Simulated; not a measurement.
# Na2Mg2Te6, a composed functional: a self-consistent calculation at fixed positions

Program: an electronic-structure code (development build), plane waves with its own PAW datasets. The cell is a known structure type with other elements put in, at an estimated volume. It was generated, and needn't be a real material.

## Input

Lengths are in Å, energies in eV and positions fractional. Keys for the starting density, mixing and convergence are left out.

```yaml
crystal:
  lattice:
    - [4.01707, 0.0, 0.0]
    - [2.008535, -6.534808, 0.0]
    - [0.0, 0.0, -9.549012]
  atoms:
    - { symbol: Na, position: [0.7457, 0.5086, 0.75] }
    - { symbol: Na, position: [0.2543, 0.4914, 0.25] }
    - { symbol: Mg, position: [0.0, 0.0, 0.0] }
    - { symbol: Mg, position: [0.0, 0.0, 0.5] }
    - { symbol: Te, position: [0.0842, 0.8316, 0.75] }
    - { symbol: Te, position: [0.9158, 0.1684, 0.25] }
    - { symbol: Te, position: [0.6278, 0.7444, 0.0563] }
    - { symbol: Te, position: [0.3722, 0.2556, 0.5563] }
    - { symbol: Te, position: [0.3722, 0.2556, 0.9437] }
    - { symbol: Te, position: [0.6278, 0.7444, 0.4437] }
kpoints:
  mp_grid: { grid: [3, 2, 1], shift: [0, 0, 0] }
magnetization:
  spin_polarized: false
scf:
  occupations: { method: fermi_dirac }
hamiltonian:
  pseudopotentials: { kind: paw }
  xc:
    exchange: pbe
    correlation: pbe
    exx: { coeff: 0.342, omega: 0.299 }
basis:
  ecutwfc: 420
```

## Result

The hybrid ran on the mesh above. Its free energy and density were then corrected to a 5×3×2 mesh, by adding the change that a PBE run showed between the two meshes.

- Free energy: -48739.0627 eV per cell, -4873.9063 eV per atom (its zero depends on the PAW datasets)
- Valence electrons: 134
- k-points at the start of the run: 4
- Spin: not polarised

Electrons near each atom are the smooth valence density's integral over a sphere (radii in Å: Na 1.40, Mg 1.40, Te 1.40). The spheres may overlap, only waves up to 11 Å⁻¹ are summed, and the values aren't ionic charges.

| Atom | Electrons |
|---|---|
| Na 1 | 8.35 |
| Na 2 | 8.35 |
| Mg 3 | 9.41 |
| Mg 4 | 9.41 |
| Te 5 | 14.17 |
| Te 6 | 14.17 |
| Te 7 | 14.11 |
| Te 8 | 14.11 |
| Te 9 | 14.11 |
| Te 10 | 14.11 |

Long-wave Fourier components of the smooth valence density, as its integral over the cell times exp(-iG·r), in electrons:

| h k l | d, Å | Re | Im |
|---|---|---|---|
| 0 1 0 | 6.535 | 13.5 | 0.00 |
| 0 1 1 | 5.393 | -5.64 | 0.00 |
| 0 1 -1 | 5.393 | 5.64 | 0.00 |
| 0 0 2 | 4.774 | 14.5 | 0.00 |
| 0 1 2 | 3.855 | 17.9 | 0.00 |
| 0 1 -2 | 3.855 | 17.9 | 0.00 |
| 1 0 0 | 3.840 | 3.53 | 0.00 |
| 1 1 0 | 3.840 | 3.54 | 0.00 |
| 1 0 1 | 3.563 | 7.43 | 0.00 |
| 1 0 -1 | 3.563 | -7.43 | 0.00 |
| 1 1 1 | 3.563 | -7.44 | 0.00 |
| 1 1 -1 | 3.563 | 7.44 | 0.00 |
| 0 2 0 | 3.267 | -22.2 | 0.00 |
| 0 2 1 | 3.091 | -15.8 | 0.00 |

This state isn't known to be the ground state.
